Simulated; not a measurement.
# Li2Nb2O4, RPBE with spin-orbit coupling: a self-consistent calculation at fixed positions

Program: an electronic-structure code (development build), plane waves with its own PAW datasets. The cell matches entry 1008671 of the Crystallography Open Database, at 1.010 times its volume per atom.

## Input

Lengths are in Å, energies in eV and positions fractional. Keys for the starting density, mixing and convergence are left out.

```yaml
crystal:
  lattice:
    - [1.465312, 2.537995, 0.0]
    - [-1.465312, 2.537995, 0.0]
    - [0.0, 0.0, 10.493461]
  atoms:
    - { symbol: Li, position: [0.0, 0.0, 0.0] }
    - { symbol: Li, position: [0.0, 0.0, 0.5] }
    - { symbol: Nb, position: [0.3333, 0.3334, 0.75], spin: 1, spin_axis: [0.0, 0.0, 1.0] }
    - { symbol: Nb, position: [0.6666, 0.6667, 0.25], spin: 1, spin_axis: [0.0, 0.0, 1.0] }
    - { symbol: O, position: [0.3333, 0.3334, 0.1285] }
    - { symbol: O, position: [0.6666, 0.6667, 0.6285] }
    - { symbol: O, position: [0.3333, 0.3334, 0.3715] }
    - { symbol: O, position: [0.6667, 0.6667, 0.8715] }
kpoints:
  mp_grid: { grid: [7, 7, 2], shift: [0.0, 0.0, 0.5] }
magnetization:
  noncollinear: true
  spin_orbit: true
scf:
  occupations: { method: cold, width: 0.2938 }
hamiltonian:
  pseudopotentials: { kind: paw_fr }
  xc: rpbe
basis:
  ecutwfc: 420
```

## Result

- Free energy: -11816.6762 eV per cell, -1477.0845 eV per atom (its zero depends on the PAW datasets)
- Energy extrapolated to zero smearing: -11816.6762 eV per cell
- Valence electrons: 56
- k-points at the start of the run: 98
- Spin: spinor wavefunctions, with every site's spin moment under 0.01 μB

Electrons near each atom are the smooth valence density's integral over a sphere (radii in Å: Li 1.40, Nb 1.40, O 0.95). The spheres may overlap, only waves up to 11 Å⁻¹ are summed, and the values aren't ionic charges.

| Atom | Electrons |
|---|---|
| Li 1 | 3.14 |
| Li 2 | 3.14 |
| Nb 3 | 11.90 |
| Nb 4 | 11.90 |
| O 5 | 5.78 |
| O 6 | 5.78 |
| O 7 | 5.78 |
| O 8 | 5.78 |

Long-wave Fourier components of the smooth valence density, as its integral over the cell times exp(-iG·r), in electrons:

| h k l | d, Å | Re | Im |
|---|---|---|---|
| 0 0 2 | 5.247 | -16.5 | 0.00 |
| 0 0 4 | 2.623 | -0.91 | 0.00 |
| 1 1 0 | 2.538 | -9.89 | 0.00 |
| 0 1 0 | 2.538 | -9.90 | 0.00 |
| 1 0 0 | 2.538 | -9.89 | 0.00 |
| 1 1 1 | 2.467 | 0.48 | 0.00 |
| 1 1 -1 | 2.467 | -0.48 | 0.00 |
| 0 1 1 | 2.467 | -0.48 | 0.00 |
| 0 1 -1 | 2.467 | 0.48 | 0.00 |
| 1 0 1 | 2.467 | -0.48 | 0.00 |
| 1 0 -1 | 2.467 | 0.48 | 0.00 |
| 1 1 2 | 2.285 | 8.08 | 0.00 |
| 1 1 -2 | 2.285 | 8.08 | 0.00 |
| 0 1 2 | 2.285 | 8.08 | 0.00 |

This state isn't known to be the ground state.
